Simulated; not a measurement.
# Ge4Ce2Ag3, PBE: a self-consistent calculation at fixed positions

Program: an electronic-structure code (development build), plane waves with its own PAW datasets. The cell is a crystal's, with a point defect. It was generated, and needn't be a real material.

## Input

Lengths are in Å, energies in eV and positions fractional. Keys for the starting density, mixing and convergence are left out.

```yaml
crystal:
  lattice:
    - [-0.003663, 8.696172, 0.000621]
    - [4.340275, -0.001832, 0.002941]
    - [2.165467, 2.172731, -5.54261]
  atoms:
    - { symbol: Ge, position: [0.19472, 0.385207, 0.231369] }
    - { symbol: Ge, position: [0.690502, 0.364483, 0.249708] }
    - { symbol: Ge, position: [0.312237, 0.64096, 0.759827] }
    - { symbol: Ge, position: [0.808747, 0.617818, 0.771008] }
    - { symbol: Ce, position: [0.996743, 0.001134, 0.009033] }
    - { symbol: Ce, position: [0.503449, 0.989666, 0.001477] }
    - { symbol: Ag, position: [0.36925, 0.245799, 0.505195] }
    - { symbol: Ag, position: [0.869656, 0.258847, 0.49141] }
    - { symbol: Ag, position: [0.121881, 0.762389, 0.485409] }
kpoints:
  mp_grid: { grid: [3, 5, 3], shift: [0.5, 0.0, 0.0] }
magnetization:
  spin_polarized: true
scf:
  occupations: { method: fermi_dirac }
hamiltonian:
  pseudopotentials: { kind: paw }
  xc: pbe
basis:
  ecutwfc: 420
```

## Result

- Free energy: -53105.8601 eV per cell, -5900.6511 eV per atom (its zero depends on the PAW datasets)
- Energy extrapolated to zero smearing: -53105.6432 eV per cell
- Valence electrons: 137
- k-points at the start of the run: 23
- Spin: collinear
- Total spin moment of the cell: about -0.1 μB

Electrons near each atom are the smooth valence density's integral over a sphere (radii in Å: Ge 1.40, Ce 1.40, Ag 1.40). The spheres may overlap, only waves up to 11 Å⁻¹ are summed, and the values aren't ionic charges. The spin moments are the program's own, from other spheres that don't overlap.

| Atom | Electrons | Spin moment, μB |
|---|---|---|
| Ge 1 | 13.07 | 0.00 |
| Ge 2 | 12.90 | 0.00 |
| Ge 3 | 12.95 | 0.00 |
| Ge 4 | 12.94 | 0.00 |
| Ce 5 | 9.20 | 0.84 |
| Ce 6 | 9.19 | -0.89 |
| Ag 7 | 18.20 | 0.00 |
| Ag 8 | 18.20 | 0.00 |
| Ag 9 | 18.21 | 0.00 |

Long-wave Fourier components of the smooth valence density, as its integral over the cell times exp(-iG·r), in electrons:

| h k l | d, Å | Re | Im |
|---|---|---|---|
| 1 0 0 | 8.096 | 12.3 | -11.9 |
| 1 0 1 | 5.632 | -11.3 | 8.95 |
| 0 0 1 | 5.544 | -28.6 | -2.50 |
| 2 0 0 | 4.048 | -21.0 | 15.5 |
| 2 0 1 | 4.048 | -18.7 | -14.2 |
| 0 1 0 | 4.043 | -16.9 | -14.1 |
| 0 1 1 | 4.040 | -20.6 | 16.0 |
| 1 0 -1 | 3.951 | -9.87 | 12.2 |
| 1 -1 0 | 3.827 | -12.2 | -11.5 |
| 1 1 1 | 3.823 | -8.50 | -11.0 |
| 1 1 0 | 3.439 | 10.8 | 7.98 |
| 1 -1 -1 | 3.437 | 9.34 | 11.2 |
| 2 -1 0 | 3.073 | 9.92 | -4.19 |
| 2 1 1 | 3.071 | 9.79 | -4.44 |

This state isn't known to be the ground state. An open f shell has many self-consistent states, and a run often ends in a higher one.
